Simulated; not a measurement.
# SnSrLi2Se4, r2SCAN: a self-consistent calculation at fixed positions

Program: an electronic-structure code (development build), plane waves with its own PAW datasets. The cell is a known structure type with other elements put in, at an estimated volume. It was generated, and needn't be a real material.

## Input

Lengths are in Å, energies in eV and positions fractional. Keys for the starting density, mixing and convergence are left out.

```yaml
crystal:
  lattice:
    - [-3.464531, 3.464531, 4.119561]
    - [3.464531, -3.464531, 4.119561]
    - [3.464531, 3.464531, -4.119561]
  atoms:
    - { symbol: Sn, position: [0.0, 0.0, 0.0] }
    - { symbol: Sr, position: [0.5, 0.5, 0.0] }
    - { symbol: Li, position: [0.25, 0.75, 0.5] }
    - { symbol: Li, position: [0.75, 0.25, 0.5] }
    - { symbol: Se, position: [0.03526, 0.03526, 0.4132] }
    - { symbol: Se, position: [0.96474, 0.37794, 0.0] }
    - { symbol: Se, position: [0.62206, 0.62206, 0.5868] }
    - { symbol: Se, position: [0.37794, 0.96474, 0.0] }
kpoints:
  mp_grid: { grid: [4, 4, 4], shift: [0.5, 0.5, 0.5] }
magnetization:
  spin_polarized: false
scf:
  occupations: { method: gaussian, width: 0.0731 }
  lower_state_search: "off"
hamiltonian:
  pseudopotentials: { kind: paw }
  xc: r2scan
basis:
  ecutwfc: 500
```

## Result

- Free energy: -31927.0375 eV per cell, -3990.8797 eV per atom (its zero depends on the PAW datasets)
- Energy extrapolated to zero smearing: -31927.0375 eV per cell
- Valence electrons: 94
- k-points at the start of the run: 11
- Spin: not polarised

Electrons near each atom are the smooth valence density's integral over a sphere (radii in Å: Sn 1.40, Sr 1.40, Li 1.40, Se 1.40). The spheres may overlap, only waves up to 11 Å⁻¹ are summed, and the values aren't ionic charges.

| Atom | Electrons |
|---|---|
| Sn 1 | 12.42 |
| Sr 2 | 7.94 |
| Li 3 | 2.74 |
| Li 4 | 2.74 |
| Se 5 | 15.17 |
| Se 6 | 15.17 |
| Se 7 | 15.17 |
| Se 8 | 15.17 |

Long-wave Fourier components of the smooth valence density, as its integral over the cell times exp(-iG·r), in electrons:

| h k l | d, Å | Re | Im |
|---|---|---|---|
| 0 1 0 | 5.303 | 11.2 | 0.00 |
| 0 1 -1 | 5.303 | 11.2 | 0.00 |
| 1 0 0 | 5.303 | 11.2 | 0.00 |
| 1 0 -1 | 5.303 | 11.2 | 0.00 |
| 0 0 1 | 4.900 | 17.2 | 0.00 |
| 1 -1 0 | 4.900 | 17.2 | 0.00 |
| 1 1 -1 | 4.120 | -16.5 | 0.00 |
| 1 -1 1 | 3.465 | -22.5 | 0.00 |
| 1 -1 -1 | 3.465 | -22.5 | 0.00 |
| 0 2 -1 | 3.153 | 15.3 | 35.1 |
| 1 1 0 | 3.153 | 15.3 | -35.1 |
| 1 1 -2 | 3.153 | 15.3 | -35.1 |
| 2 0 -1 | 3.153 | 15.3 | 35.1 |
| 0 1 1 | 2.900 | -1.24 | -18.9 |

This state isn't known to be the ground state.
